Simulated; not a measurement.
# Sc2Ge2Au2Li2B2O4, a composed functional: a self-consistent calculation at fixed positions

Program: an electronic-structure code (development build), plane waves with its own PAW datasets. The cell is a stack of two films. It was generated, and needn't be a real material.

## Input

Lengths are in Å, energies in eV and positions fractional. Keys for the starting density, mixing and convergence are left out.

```yaml
crystal:
  lattice:
    - [4.238562, -0.031827, -0.033156]
    - [2.090823, 3.84175, -0.014917]
    - [-0.088876, 0.00498, 11.307885]
  atoms:
    - { symbol: Sc, position: [0.032711, 0.103234, 0.230842] }
    - { symbol: Sc, position: [0.045529, 0.07506, 0.533185] }
    - { symbol: Ge, position: [0.361653, 0.450526, 0.422249] }
    - { symbol: Ge, position: [0.644305, 0.810974, 0.104587] }
    - { symbol: Au, position: [0.351836, 0.415636, 0.066054] }
    - { symbol: Au, position: [0.65674, 0.777815, 0.359501] }
    - { symbol: Li, position: [0.33052, 0.726407, 0.912263] }
    - { symbol: Li, position: [0.654776, 0.082953, 0.850946] }
    - { symbol: B, position: [0.954526, 0.398673, 0.755991] }
    - { symbol: B, position: [0.294208, 0.779698, 0.686647] }
    - { symbol: O, position: [0.151911, 0.445608, 0.887158] }
    - { symbol: O, position: [0.185714, 0.519441, 0.68449] }
    - { symbol: O, position: [0.988427, 0.075612, 0.728594] }
    - { symbol: O, position: [0.568944, 0.707871, 0.762136] }
kpoints:
  mp_grid: { grid: [5, 5, 2], shift: [0.0, 0.5, 0.0] }
magnetization:
  spin_polarized: false
scf:
  occupations: { method: fermi_dirac }
  lower_state_search: "off"
hamiltonian:
  pseudopotentials: { kind: paw }
  xc: { exchange: b88, correlation: lyp }
basis:
  ecutwfc: 420
```

## Result

- Free energy: -42251.7415 eV per cell, -3017.9815 eV per atom (its zero depends on the PAW datasets)
- Energy extrapolated to zero smearing: -42251.6556 eV per cell
- Valence electrons: 124
- k-points at the start of the run: 26
- Spin: not polarised

Electrons near each atom are the smooth valence density's integral over a sphere (radii in Å: Sc 1.40, Ge 1.40, Au 1.40, Li 1.40, B 1.15, O 0.95). The spheres may overlap, only waves up to 11 Å⁻¹ are summed, and the values aren't ionic charges.

| Atom | Electrons |
|---|---|
| Sc 1 | 9.52 |
| Sc 2 | 9.70 |
| Ge 3 | 13.18 |
| Ge 4 | 13.23 |
| Au 5 | 18.13 |
| Au 6 | 18.05 |
| Li 7 | 4.13 |
| Li 8 | 3.18 |
| B 9 | 4.30 |
| B 10 | 5.38 |
| O 11 | 5.71 |
| O 12 | 5.93 |
| O 13 | 6.09 |
| O 14 | 6.02 |

Long-wave Fourier components of the smooth valence density, as its integral over the cell times exp(-iG·r), in electrons:

| h k l | d, Å | Re | Im |
|---|---|---|---|
| 0 0 1 | 11.307 | -0.17 | -14.3 |
| 0 0 2 | 5.653 | 0.26 | 0.33 |
| 0 1 0 | 3.857 | -9.47 | 8.92 |
| 0 0 3 | 3.769 | 4.55 | -35.4 |
| 1 0 0 | 3.738 | -11.2 | -10.6 |
| 1 1 0 | 3.691 | -6.55 | 4.72 |
| 0 1 1 | 3.651 | -1.90 | -5.14 |
| 0 1 -1 | 3.650 | -13.0 | 1.71 |
| 1 0 -1 | 3.564 | -18.1 | -16.4 |
| 1 0 1 | 3.534 | 1.06 | 11.8 |
| 1 1 -1 | 3.523 | -10.0 | -0.84 |
| 1 1 1 | 3.495 | -8.55 | 20.0 |
| 0 1 2 | 3.187 | -17.9 | -13.3 |
| 0 1 -2 | 3.185 | -5.73 | -0.31 |

This state isn't known to be the ground state.
